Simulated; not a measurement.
# NC3SiOH9, a composed functional: a self-consistent calculation at fixed positions

Program: an electronic-structure code (development build), plane waves with its own PAW datasets. The system is an isolated atom, molecule or cluster in a periodic box.

## Input

Lengths are in Å, energies in eV and positions fractional. Keys for the starting density, mixing and convergence are left out.

```yaml
crystal:
  lattice:
    - [12.13746, 0.0, 0.0]
    - [0.0, 11.09963, 0.0]
    - [0.0, 0.0, 10.86873]
  atoms:
    - { symbol: "N", position: [0.669147804, 0.41620231, 0.477560086] }
    - { symbol: C, position: [0.572763294, 0.411661112, 0.490411305] }
    - { symbol: Si, position: [0.503801142, 0.554011776, 0.575313235] }
    - { symbol: O, position: [0.503162857, 0.322274076, 0.462020939] }
    - { symbol: C, position: [0.408370517, 0.628854485, 0.454708343] }
    - { symbol: C, position: [0.347531397, 0.525385958, 0.390906439] }
    - { symbol: H, position: [0.708832404, 0.34724037, 0.430372746] }
    - { symbol: H, position: [0.443551366, 0.511485078, 0.674843809] }
    - { symbol: H, position: [0.587457826, 0.631884831, 0.603183935] }
    - { symbol: H, position: [0.493989699, 0.318392132, 0.36882831] }
    - { symbol: H, position: [0.446651299, 0.681607868, 0.408068868] }
    - { symbol: H, position: [0.339428019, 0.672296587, 0.513584205] }
    - { symbol: H, position: [0.304177512, 0.465678662, 0.441577155] }
    - { symbol: H, position: [0.411877202, 0.473412348, 0.335056083] }
    - { symbol: H, position: [0.291167596, 0.566592027, 0.325156191] }
kpoints:
  mp_grid: { grid: [1, 1, 1], shift: [0.0, 0.0, 0.0] }
magnetization:
  spin_polarized: false
scf:
  occupations: { method: fixed }
  lower_state_search: "off"
hamiltonian:
  pseudopotentials: { kind: paw }
  xc: { exchange: r2scan, correlation: pbe }
basis:
  ecutwfc: 500
```

## Result

- Free energy: -2490.1266 eV per cell, -166.0084 eV per atom (its zero depends on the PAW datasets)
- Valence electrons: 36
- k-points at the start of the run: 1
- Spin: not polarised

Electrons near each atom are the smooth valence density's integral over a sphere (radii in Å: N 1.02, C 1.06, Si 1.40, O 0.95, H 0.66). The spheres may overlap, only waves up to 11 Å⁻¹ are summed, and the values aren't ionic charges.

| Atom | Electrons |
|---|---|
| N 1 | 5.63 |
| C 2 | 5.36 |
| Si 3 | 4.26 |
| O 4 | 6.04 |
| C 5 | 4.66 |
| C 6 | 4.68 |
| H 7 | 0.92 |
| H 8 | 0.80 |
| H 9 | 0.81 |
| H 10 | 0.92 |
| H 11 | 1.16 |
| H 12 | 0.81 |
| H 13 | 0.99 |
| H 14 | 0.84 |
| H 15 | 0.89 |

Long-wave Fourier components of the smooth valence density, as its integral over the cell times exp(-iG·r), in electrons:

| h k l | d, Å | Re | Im |
|---|---|---|---|
| 1 0 0 | 12.137 | -26.6 | -1.47 |
| 0 1 0 | 11.100 | -26.2 | -4.18 |
| 0 0 1 | 10.869 | -30.7 | -6.13 |
| 1 1 0 | 8.191 | 24.9 | 4.95 |
| 1 -1 0 | 8.191 | 12.3 | -2.17 |
| 1 0 1 | 8.097 | 19.6 | 3.24 |
| 1 0 -1 | 8.097 | 26.0 | -3.60 |
| 0 1 1 | 7.766 | 20.1 | 8.76 |
| 0 1 -1 | 7.766 | 23.6 | 0.25 |
| 1 1 1 | 6.541 | -16.7 | -7.24 |
| 1 1 -1 | 6.541 | -25.9 | 0.14 |
| 1 -1 1 | 6.541 | -8.68 | 3.76 |
| 1 -1 -1 | 6.541 | -11.0 | 3.99 |
| 2 0 0 | 6.069 | 8.72 | 2.22 |

This state isn't known to be the ground state.
